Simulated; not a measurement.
# Al4Cu2Mg2, PBE: a self-consistent calculation at fixed positions

Program: an electronic-structure code (development build), plane waves with its own PAW datasets. The cell matches entry 7222567 of the Crystallography Open Database, at 1.031 times its volume per atom.

## Input

Lengths are in Å, energies in eV and positions fractional. Keys for the starting density, mixing and convergence are left out.

```yaml
crystal:
  lattice:
    - [4.052563, 0.0, 0.0]
    - [2.026282, -4.679454, 0.0]
    - [0.0, 0.0, -7.196207]
  atoms:
    - { symbol: Al, position: [0.35577, 0.28846, 0.9444] }
    - { symbol: Al, position: [0.64423, 0.71154, 0.4444] }
    - { symbol: Al, position: [0.64423, 0.71154, 0.0556] }
    - { symbol: Al, position: [0.35577, 0.28846, 0.5556] }
    - { symbol: Cu, position: [0.78008, 0.43984, 0.75] }
    - { symbol: Cu, position: [0.21992, 0.56016, 0.25] }
    - { symbol: Mg, position: [0.0651, 0.8698, 0.75] }
    - { symbol: Mg, position: [0.9349, 0.1302, 0.25] }
kpoints:
  mp_grid: { grid: [5, 4, 3], shift: [0.5, 0.0, 0.0] }
magnetization:
  spin_polarized: false
scf:
  occupations: { method: fermi_dirac }
  lower_state_search: "off"
hamiltonian:
  pseudopotentials: { kind: paw }
  xc: pbe
basis:
  ecutwfc: 420
```

## Result

- Free energy: -19249.4644 eV per cell, -2406.1830 eV per atom (its zero depends on the PAW datasets)
- Energy extrapolated to zero smearing: -19249.4236 eV per cell
- Valence electrons: 70
- k-points at the start of the run: 22
- Spin: not polarised

Electrons near each atom are the smooth valence density's integral over a sphere (radii in Å: Al 1.40, Cu 1.40, Mg 1.40). The spheres may overlap, only waves up to 11 Å⁻¹ are summed, and the values aren't ionic charges.

| Atom | Electrons |
|---|---|
| Al 1 | 2.14 |
| Al 2 | 2.14 |
| Al 3 | 2.14 |
| Al 4 | 2.14 |
| Cu 5 | 18.76 |
| Cu 6 | 18.76 |
| Mg 7 | 8.92 |
| Mg 8 | 8.92 |

Long-wave Fourier components of the smooth valence density, as its integral over the cell times exp(-iG·r), in electrons:

| h k l | d, Å | Re | Im |
|---|---|---|---|
| 0 1 0 | 4.679 | -21.4 | 0.00 |
| 0 1 1 | 3.923 | 1.92 | 0.00 |
| 0 1 -1 | 3.923 | -1.92 | 0.00 |
| 1 0 0 | 3.719 | 17.6 | 0.00 |
| 1 1 0 | 3.719 | 17.6 | 0.00 |
| 0 0 2 | 3.598 | -43.8 | 0.00 |
| 1 0 1 | 3.304 | -23.2 | 0.00 |
| 1 0 -1 | 3.304 | 23.2 | 0.00 |
| 1 1 1 | 3.304 | 23.2 | 0.00 |
| 1 1 -1 | 3.304 | -23.2 | 0.00 |
| 0 1 2 | 2.852 | 16.7 | 0.00 |
| 0 1 -2 | 2.852 | 16.7 | 0.00 |
| 1 0 2 | 2.586 | -17.5 | 0.00 |
| 1 0 -2 | 2.586 | -17.5 | 0.00 |

This state isn't known to be the ground state.
